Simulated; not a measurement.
# Hf2Si2S2, r2SCAN: a self-consistent calculation at fixed positions

Program: an electronic-structure code (development build), plane waves with its own PAW datasets. The cell is a known structure type with other elements put in, at an estimated volume. It was generated, and needn't be a real material.

## Input

Lengths are in Å, energies in eV and positions fractional. Keys for the starting density, mixing and convergence are left out.

```yaml
crystal:
  lattice:
    - [3.541232, 0.0, 0.0]
    - [0.0, 3.541232, 0.0]
    - [0.0, 0.0, 8.116543]
  atoms:
    - { symbol: Hf, position: [0.0, 0.5, 0.259] }
    - { symbol: Hf, position: [0.5, 0.0, 0.741] }
    - { symbol: Si, position: [0.0, 0.0, 0.0] }
    - { symbol: Si, position: [0.5, 0.5, 0.0] }
    - { symbol: S, position: [0.0, 0.5, 0.615] }
    - { symbol: S, position: [0.5, 0.0, 0.385] }
kpoints:
  mp_grid: { grid: [5, 5, 3], shift: [0.0, 0.0, 0.5] }
magnetization:
  spin_polarized: false
scf:
  occupations: { method: cold, width: 0.1955 }
  lower_state_search: "off"
hamiltonian:
  pseudopotentials: { kind: paw }
  xc: r2scan
basis:
  ecutwfc: 500
```

## Result

- Free energy: -34563.2545 eV per cell, -5760.5424 eV per atom (its zero depends on the PAW datasets)
- Energy extrapolated to zero smearing: -34563.2541 eV per cell
- Valence electrons: 72
- k-points at the start of the run: 12
- Spin: not polarised

Electrons near each atom are the smooth valence density's integral over a sphere (radii in Å: Hf 1.40, Si 1.40, S 1.32). The spheres may overlap, only waves up to 11 Å⁻¹ are summed, and the values aren't ionic charges.

| Atom | Electrons |
|---|---|
| Hf 1 | 23.98 |
| Hf 2 | 23.98 |
| Si 3 | 3.73 |
| Si 4 | 3.73 |
| S 5 | 5.47 |
| S 6 | 5.47 |

Long-wave Fourier components of the smooth valence density, as its integral over the cell times exp(-iG·r), in electrons:

| h k l | d, Å | Re | Im |
|---|---|---|---|
| 0 0 1 | 8.117 | -3.99 | 0.00 |
| 0 0 2 | 4.058 | -35.5 | 0.00 |
| 0 1 1 | 3.246 | 0.00 | 32.5 |
| 0 1 -1 | 3.246 | 0.00 | -32.5 |
| 1 0 1 | 3.246 | 0.00 | -32.5 |
| 1 0 -1 | 3.246 | 0.00 | 32.5 |
| 0 0 3 | 2.705 | 9.13 | 0.00 |
| 0 1 2 | 2.668 | 0.00 | 0.71 |
| 0 1 -2 | 2.668 | 0.00 | -0.71 |
| 1 0 2 | 2.668 | 0.00 | -0.71 |
| 1 0 -2 | 2.668 | 0.00 | 0.71 |
| 1 1 0 | 2.504 | -32.9 | 0.00 |
| 1 -1 0 | 2.504 | -32.9 | 0.00 |
| 1 1 1 | 2.393 | 4.90 | 0.00 |

This state isn't known to be the ground state.
